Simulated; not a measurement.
# La4Zn4As6, a composed functional: a self-consistent calculation at fixed positions

Program: an electronic-structure code (development build), plane waves with its own PAW datasets. The cell is a slab in vacuum. It was generated, and needn't be a real material.

## Input

Lengths are in Å, energies in eV and positions fractional. Keys for the starting density, mixing and convergence are left out.

```yaml
crystal:
  lattice:
    - [4.268453, 0.0, 0.0]
    - [-0.006473, -11.860741, 0.0]
    - [0.0, 0.0, 16.666679]
  atoms:
    - { symbol: La, position: [0.223376, 0.354565, 0.017152] }
    - { symbol: La, position: [0.252935, 0.023407, 0.368313] }
    - { symbol: La, position: [0.175306, 0.079718, 0.124024] }
    - { symbol: La, position: [0.292812, 0.320906, 0.261333] }
    - { symbol: Zn, position: [0.718856, 0.926865, 0.235082] }
    - { symbol: Zn, position: [0.701027, 0.465968, 0.165391] }
    - { symbol: Zn, position: [0.277763, 0.784312, 0.127566] }
    - { symbol: Zn, position: [0.219703, 0.620253, 0.258137] }
    - { symbol: As, position: [0.715986, 0.142893, 0.259039] }
    - { symbol: As, position: [0.785473, 0.267431, 0.1516] }
    - { symbol: As, position: [0.799072, 0.508525, 0.312062] }
    - { symbol: As, position: [0.768216, 0.891306, 0.072952] }
    - { symbol: As, position: [0.262058, 0.575712, 0.104981] }
    - { symbol: As, position: [0.342949, 0.827933, 0.279432] }
kpoints:
  mp_grid: { grid: [4, 2, 1], shift: [0.0, 0.0, 0.0] }
magnetization:
  spin_polarized: false
scf:
  occupations: { method: fermi_dirac, width: 0.0246 }
  lower_state_search: "off"
hamiltonian:
  pseudopotentials: { kind: paw }
  xc: { exchange: r2scan, correlation: pbe }
basis:
  ecutwfc: 500
```

## Result

- Free energy: -67544.7885 eV per cell, -4824.6278 eV per atom (its zero depends on the PAW datasets)
- Energy extrapolated to zero smearing: -67544.7805 eV per cell
- Valence electrons: 182
- k-points at the start of the run: 6
- Spin: not polarised

Electrons near each atom are the smooth valence density's integral over a sphere (radii in Å: La 1.40, Zn 1.40, As 1.40). The spheres may overlap, only waves up to 11 Å⁻¹ are summed, and the values aren't ionic charges.

| Atom | Electrons |
|---|---|
| La 1 | 8.14 |
| La 2 | 8.23 |
| La 3 | 8.23 |
| La 4 | 8.30 |
| Zn 5 | 11.53 |
| Zn 6 | 11.40 |
| Zn 7 | 11.14 |
| Zn 8 | 11.16 |
| As 9 | 14.43 |
| As 10 | 14.53 |
| As 11 | 14.09 |
| As 12 | 14.03 |
| As 13 | 14.11 |
| As 14 | 14.41 |

Long-wave Fourier components of the smooth valence density, as its integral over the cell times exp(-iG·r), in electrons:

| h k l | d, Å | Re | Im |
|---|---|---|---|
| 0 0 1 | 16.667 | 49.3 | -140 |
| 0 1 0 | 11.861 | -0.57 | 2.46 |
| 0 1 1 | 9.664 | -2.36 | 0.11 |
| 0 1 -1 | 9.664 | -8.99 | 0.66 |
| 0 0 2 | 8.333 | -59.1 | -44.6 |
| 0 1 2 | 6.819 | 2.00 | 4.47 |
| 0 1 -2 | 6.819 | -1.46 | -4.50 |
| 0 2 0 | 5.930 | 12.6 | 13.5 |
| 0 2 1 | 5.587 | -3.82 | 5.28 |
| 0 2 -1 | 5.587 | -11.0 | 24.0 |
| 0 0 3 | 5.556 | -3.55 | 8.51 |
| 0 1 3 | 5.031 | 8.40 | 4.89 |
| 0 1 -3 | 5.031 | -4.71 | 6.85 |
| 0 2 2 | 4.832 | 7.46 | 20.1 |

This state isn't known to be the ground state.
